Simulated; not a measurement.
# Ni2Sb2, PBEsol: a self-consistent calculation at fixed positions

Program: an electronic-structure code (development build), plane waves with its own PAW datasets. The cell is a known structure type with other elements put in, at an estimated volume, with no exact symmetry. It was generated, and needn't be a real material.

## Input

Lengths are in Å, energies in eV and positions fractional. Keys for the starting density, mixing and convergence are left out.

```yaml
crystal:
  lattice:
    - [1.974163, 3.406199, 0.007468]
    - [-1.966242, 3.401626, 0.003242]
    - [0.005512, 0.008067, 5.089562]
  atoms:
    - { symbol: Ni, position: [0.047022, 0.997378, 0.003063], spin: 1.2, spin_axis: [0.31956, -0.92975, -0.1829] }
    - { symbol: Ni, position: [0.99954, 0.019646, 0.506813], spin: 1.2, spin_axis: [0.82366, -0.55932, -0.09351] }
    - { symbol: Sb, position: [0.408096, 0.313719, 0.293836] }
    - { symbol: Sb, position: [0.710174, 0.587476, 0.689207] }
kpoints:
  mp_grid: { grid: [5, 5, 4], shift: [0.0, 0.0, 0.0] }
magnetization:
  noncollinear: true
  spin_orbit: false
scf:
  occupations: { method: fermi_dirac }
hamiltonian:
  pseudopotentials: { kind: paw }
  xc: pbesol
basis:
  ecutwfc: 420
```

## Result

The moments were held by a constraint that the input above leaves out: spin_locking {"lock_directions": true}.

- Free energy: -24425.6299 eV per cell, -6106.4075 eV per atom (its zero depends on the PAW datasets)
- Energy extrapolated to zero smearing: -24425.5849 eV per cell
- Valence electrons: 66
- k-points at the start of the run: 51
- Spin: spinor wavefunctions, with every site's spin moment under 0.01 μB

Electrons near each atom are the smooth valence density's integral over a sphere (radii in Å: Ni 1.38, Sb 1.40). The spheres may overlap, only waves up to 11 Å⁻¹ are summed, and the values aren't ionic charges.

| Atom | Electrons |
|---|---|
| Ni 1 | 17.65 |
| Ni 2 | 18.51 |
| Sb 3 | 13.36 |
| Sb 4 | 13.48 |

Long-wave Fourier components of the smooth valence density, as its integral over the cell times exp(-iG·r), in electrons:

| h k l | d, Å | Re | Im |
|---|---|---|---|
| 0 0 1 | 5.090 | -7.77 | -0.03 |
| 1 0 0 | 3.414 | 17.7 | 0.02 |
| 0 1 0 | 3.407 | 16.6 | -5.48 |
| 1 1 0 | 3.404 | 23.6 | -5.43 |
| 1 0 1 | 2.840 | -10.0 | -0.55 |
| 1 1 1 | 2.834 | 16.4 | -1.86 |
| 0 1 -1 | 2.832 | 15.1 | 5.53 |
| 0 1 1 | 2.831 | -7.81 | -0.82 |
| 1 0 -1 | 2.831 | 14.2 | -10.9 |
| 1 1 -1 | 2.825 | -14.6 | -0.74 |
| 0 0 2 | 2.545 | 12.9 | -2.85 |
| 1 0 2 | 2.044 | 31.8 | -7.35 |
| 1 1 2 | 2.041 | 15.6 | -5.72 |
| 0 1 -2 | 2.039 | 21.8 | 0.24 |
